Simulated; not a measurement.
# Th2O2S2, r2SCAN: a self-consistent calculation at fixed positions

Program: an electronic-structure code (development build), plane waves with its own PAW datasets. The cell is disordered. It was generated, and needn't be a real material.

## Input

Lengths are in Å, energies in eV and positions fractional. Keys for the starting density, mixing and convergence are left out.

```yaml
crystal:
  lattice:
    - [5.279983, 0.160125, 0.669853]
    - [0.857569, 4.405418, -1.043155]
    - [0.45283, 0.339504, 4.651081]
  atoms:
    - { symbol: Th, position: [0.896873, 0.525883, 0.291333] }
    - { symbol: Th, position: [0.611704, 0.169233, 0.800504] }
    - { symbol: O, position: [0.244796, 0.883298, 0.944567] }
    - { symbol: O, position: [0.606671, 0.699937, 0.97314] }
    - { symbol: S, position: [0.328956, 0.121704, 0.366439] }
    - { symbol: S, position: [0.16584, 0.536783, 0.722712] }
kpoints:
  mp_grid: { grid: [4, 4, 4], shift: [0.5, 0.0, 0.0] }
magnetization:
  spin_polarized: false
scf:
  occupations: { method: fermi_dirac }
  lower_state_search: "off"
hamiltonian:
  pseudopotentials: { kind: paw }
  xc: r2scan
basis:
  ecutwfc: 500
```

## Result

- Free energy: -29438.4149 eV per cell, -4906.4025 eV per atom (its zero depends on the PAW datasets)
- Energy extrapolated to zero smearing: -29438.3519 eV per cell
- Valence electrons: 48
- k-points at the start of the run: 32
- Spin: not polarised

Electrons near each atom are the smooth valence density's integral over a sphere (radii in Å: Th 1.40, O 0.95, S 1.32). The spheres may overlap, only waves up to 11 Å⁻¹ are summed, and the values aren't ionic charges.

| Atom | Electrons |
|---|---|
| Th 1 | 8.63 |
| Th 2 | 8.65 |
| O 3 | 5.57 |
| O 4 | 5.67 |
| S 5 | 5.52 |
| S 6 | 5.70 |

Long-wave Fourier components of the smooth valence density, as its integral over the cell times exp(-iG·r), in electrons:

| h k l | d, Å | Re | Im |
|---|---|---|---|
| 1 0 0 | 5.060 | -3.68 | -0.31 |
| 0 0 1 | 4.487 | 7.10 | 3.55 |
| 0 1 0 | 4.449 | -2.06 | 1.71 |
| 1 0 1 | 3.885 | -3.76 | -4.91 |
| 1 1 0 | 3.786 | -6.64 | -3.06 |
| 0 1 -1 | 3.503 | 2.17 | 4.35 |
| 1 -1 0 | 3.023 | -6.48 | -5.82 |
| 1 0 -1 | 2.999 | -6.01 | 4.80 |
| 1 1 1 | 2.941 | -2.09 | -0.07 |
| 1 -1 1 | 2.912 | -3.48 | -2.51 |
| 0 1 1 | 2.901 | 2.17 | 8.90 |
| 1 1 -1 | 2.849 | 9.59 | -10.7 |
| 2 0 0 | 2.530 | -3.74 | -4.13 |
| 2 0 1 | 2.493 | 5.87 | -7.68 |

This state isn't known to be the ground state.
